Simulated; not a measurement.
# NaNbO3, a composed functional: a self-consistent calculation at fixed positions

Program: an electronic-structure code (development build), plane waves with its own PAW datasets. The cell matches entry 1011064 of the Crystallography Open Database, at 0.980 times its volume per atom.

## Input

Lengths are in Å, energies in eV and positions fractional. Keys for the starting density, mixing and convergence are left out.

```yaml
crystal:
  lattice:
    - [3.879878, 0.0, 0.0]
    - [0.0, 3.879878, 0.0]
    - [0.0, 0.0, 3.879878]
  atoms:
    - { symbol: Na, position: [0.0, 0.0, 0.0] }
    - { symbol: Nb, position: [0.5, 0.5, 0.5], spin: 1.0 }
    - { symbol: O, position: [0.5, 0.5, 0.0] }
    - { symbol: O, position: [0.0, 0.5, 0.5] }
    - { symbol: O, position: [0.5, 0.0, 0.5] }
kpoints:
  mp_grid: { grid: [3, 3, 3], shift: [0, 0, 0] }
magnetization:
  spin_polarized: true
scf:
  occupations: { method: fermi_dirac }
hamiltonian:
  pseudopotentials: { kind: paw }
  xc:
    exchange: pbe
    correlation: pbe
    exx: { coeff: 0.467, omega: 0.28 }
basis:
  ecutwfc: 420
```

## Result

The hybrid ran on the mesh above. Its free energy and density were then corrected to a 5×5×5 mesh, by adding the change that a PBE run showed between the two meshes.

- Free energy: -7749.2789 eV per cell, -1549.8558 eV per atom (its zero depends on the PAW datasets)
- Valence electrons: 40
- k-points at the start of the run: 4
- Spin: collinear, with every site's spin moment under 0.01 μB

Electrons near each atom are the smooth valence density's integral over a sphere (radii in Å: Na 1.40, Nb 1.40, O 0.95). The spheres may overlap, only waves up to 11 Å⁻¹ are summed, and the values aren't ionic charges.

| Atom | Electrons |
|---|---|
| Na 1 | 8.22 |
| Nb 2 | 12.25 |
| O 3 | 5.89 |
| O 4 | 5.89 |
| O 5 | 5.89 |

Long-wave Fourier components of the smooth valence density, as its integral over the cell times exp(-iG·r), in electrons:

| h k l | d, Å | Re | Im |
|---|---|---|---|
| 0 0 1 | 3.880 | -6.09 | 0.00 |
| 0 1 0 | 3.880 | -6.09 | 0.00 |
| 1 0 0 | 3.880 | -6.09 | 0.00 |
| 0 1 1 | 2.744 | 7.98 | 0.00 |
| 0 1 -1 | 2.744 | 7.98 | 0.00 |
| 1 0 1 | 2.744 | 7.98 | 0.00 |
| 1 0 -1 | 2.744 | 7.98 | 0.00 |
| 1 1 0 | 2.744 | 7.98 | 0.00 |
| 1 -1 0 | 2.744 | 7.98 | 0.00 |
| 1 1 1 | 2.240 | 11.9 | 0.00 |
| 1 1 -1 | 2.240 | 11.9 | 0.00 |
| 1 -1 1 | 2.240 | 11.9 | 0.00 |
| 1 -1 -1 | 2.240 | 11.9 | 0.00 |
| 0 0 2 | 1.940 | 17.6 | 0.00 |

This state isn't known to be the ground state.
